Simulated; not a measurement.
# VF3K, PBE: a self-consistent calculation at fixed positions

Program: an electronic-structure code (development build), plane waves with its own PAW datasets. The cell is strained, with displaced atoms. It was generated, and needn't be a real material.

## Input

Lengths are in Å, energies in eV and positions fractional. Keys for the starting density, mixing and convergence are left out.

```yaml
crystal:
  lattice:
    - [4.154699, -0.008729, 0.007103]
    - [-0.008729, 4.219921, -0.017004]
    - [0.007103, -0.017004, 4.185638]
  atoms:
    - { symbol: V, position: [0.520447, 0.491333, 0.499977] }
    - { symbol: F, position: [0.514627, 0.516862, 0.996877] }
    - { symbol: F, position: [0.987581, 0.499181, 0.520103] }
    - { symbol: F, position: [0.49276, 0.972264, 0.472968] }
    - { symbol: K, position: [0.002922, 0.007138, 0.985056] }
kpoints:
  mp_grid: { grid: [4, 4, 4], shift: [0.0, 0.0, 0.5] }
magnetization:
  spin_polarized: false
scf:
  occupations: { method: fermi_dirac }
  lower_state_search: "off"
hamiltonian:
  pseudopotentials: { kind: paw }
  xc: pbe
basis:
  ecutwfc: 420
```

## Result

- Free energy: -6878.4904 eV per cell, -1375.6981 eV per atom (its zero depends on the PAW datasets)
- Energy extrapolated to zero smearing: -6878.3688 eV per cell
- Valence electrons: 43
- k-points at the start of the run: 32
- Spin: not polarised

Electrons near each atom are the smooth valence density's integral over a sphere (radii in Å: V 1.40, F 0.96, K 1.40). The spheres may overlap, only waves up to 11 Å⁻¹ are summed, and the values aren't ionic charges.

| Atom | Electrons |
|---|---|
| V 1 | 12.32 |
| F 2 | 6.71 |
| F 3 | 6.73 |
| F 4 | 6.71 |
| K 5 | 7.82 |

Long-wave Fourier components of the smooth valence density, as its integral over the cell times exp(-iG·r), in electrons:

| h k l | d, Å | Re | Im |
|---|---|---|---|
| 0 1 0 | 4.220 | -9.93 | 0.88 |
| 0 0 1 | 4.186 | -9.75 | 0.45 |
| 1 0 0 | 4.155 | -9.77 | 1.94 |
| 0 1 -1 | 2.984 | 7.80 | 1.15 |
| 1 -1 0 | 2.967 | 7.75 | -1.01 |
| 0 1 1 | 2.960 | 8.08 | -1.34 |
| 1 1 0 | 2.954 | 7.81 | -3.66 |
| 1 0 1 | 2.954 | 7.62 | 1.13 |
| 1 0 -1 | 2.944 | 7.77 | -2.80 |
| 1 -1 1 | 2.430 | 11.3 | 1.90 |
| 1 1 -1 | 2.417 | 11.0 | 0.12 |
| 1 -1 -1 | 2.411 | 11.0 | 0.55 |
| 1 1 1 | 2.410 | 10.8 | 1.42 |
| 0 2 0 | 2.110 | 21.6 | 1.00 |

This state isn't known to be the ground state.
